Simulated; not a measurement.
# Ba2CuWO6, PBE +U: a self-consistent calculation at fixed positions

Program: an electronic-structure code (development build), plane waves with its own PAW datasets. The cell is strained, with displaced atoms. It was generated, and needn't be a real material.

## Input

Lengths are in Å, energies in eV and positions fractional. Keys for the starting density, mixing and convergence are left out.

```yaml
crystal:
  lattice:
    - [-0.023645, 5.885251, 0.000332]
    - [5.68526, -0.023645, -0.074456]
    - [2.88859, 2.930545, -4.289754]
  atoms:
    - { symbol: Ba, position: [0.753039, 0.254668, 0.502802], spin: 0.6 }
    - { symbol: Ba, position: [0.258791, 0.743641, 0.497679], spin: 0.6 }
    - { symbol: Cu, position: [0.002344, 0.99586, 0.007638], spin: -2.88 }
    - { symbol: W, position: [0.512129, 0.504787, 0.98442], spin: -0.43 }
    - { symbol: O, position: [0.23153, 0.269328, 0.99995], spin: 0.6 }
    - { symbol: O, position: [0.273811, 0.760213, 0.999314], spin: 0.6 }
    - { symbol: O, position: [0.760741, 0.715147, 0.005644], spin: 0.6 }
    - { symbol: O, position: [0.709061, 0.238914, 0.01028], spin: 0.6 }
    - { symbol: O, position: [0.299067, 0.295868, 0.428101], spin: 0.6 }
    - { symbol: O, position: [0.714841, 0.728948, 0.568846], spin: 0.6 }
kpoints:
  mp_grid: { grid: [4, 4, 4], shift: [0.5, 0.0, 0.5] }
magnetization:
  spin_polarized: true
scf:
  occupations: { method: fermi_dirac, width: 0.1119 }
  lower_state_search: "off"
hamiltonian:
  pseudopotentials: { kind: paw }
  xc: pbe
  hubbard:
    projectors: all-electron-ortho-atomic
    sites: [{ species: Cu, l: d, u: 4.46, j: 0.47 }]
basis:
  ecutwfc: 420
```

## Result

- Free energy: -32319.8872 eV per cell, -3231.9887 eV per atom (its zero depends on the PAW datasets)
- Valence electrons: 89
- Spin: collinear
- Total spin moment of the cell: about -1.0 μB

Electrons near each atom are the smooth valence density's integral over a sphere (radii in Å: Ba 1.40, Cu 1.40, W 1.40, O 0.95). The spheres may overlap, only waves up to 11 Å⁻¹ are summed, and the values aren't ionic charges. The spin moments are the program's own, from other spheres that don't overlap.

| Atom | Electrons | Spin moment, μB |
|---|---|---|
| Ba 1 | 7.37 | 0.00 |
| Ba 2 | 7.37 | 0.00 |
| Cu 3 | 18.35 | -0.62 |
| W 4 | 13.58 | -0.01 |
| O 5 | 5.66 | -0.09 |
| O 6 | 5.66 | -0.09 |
| O 7 | 5.68 | -0.07 |
| O 8 | 5.71 | -0.05 |
| O 9 | 5.72 | -0.01 |
| O 10 | 5.82 | 0.00 |

Eigenvalues of the Hubbard occupation matrices (spin up; spin down):

- Cu 3 3d: 0.41 0.99 1.00 1.00 1.00; 0.99 0.99 1.00 1.00 1.00

Long-wave Fourier components of the smooth valence density, as its integral over the cell times exp(-iG·r), in electrons:

| h k l | d, Å | Re | Im |
|---|---|---|---|
| 1 0 1 | 4.839 | 3.87 | -1.21 |
| 1 0 0 | 4.839 | 2.18 | 0.47 |
| 0 1 1 | 4.785 | 3.32 | -0.86 |
| 0 1 0 | 4.668 | 2.73 | 0.78 |
| 0 0 1 | 4.252 | 26.2 | -0.43 |
| 1 -1 0 | 4.105 | 24.9 | -1.06 |
| 1 1 1 | 4.072 | 24.8 | -1.80 |
| 1 -1 -1 | 2.982 | 20.1 | -2.18 |
| 1 1 2 | 2.969 | 19.6 | -0.36 |
| 2 0 1 | 2.943 | 19.7 | -3.63 |
| 1 -1 1 | 2.925 | 19.1 | -2.11 |
| 1 1 0 | 2.913 | 19.4 | 0.02 |
| 0 2 1 | 2.842 | 18.7 | -1.36 |
| 0 1 2 | 2.564 | 11.2 | -2.25 |

This state isn't known to be the ground state.
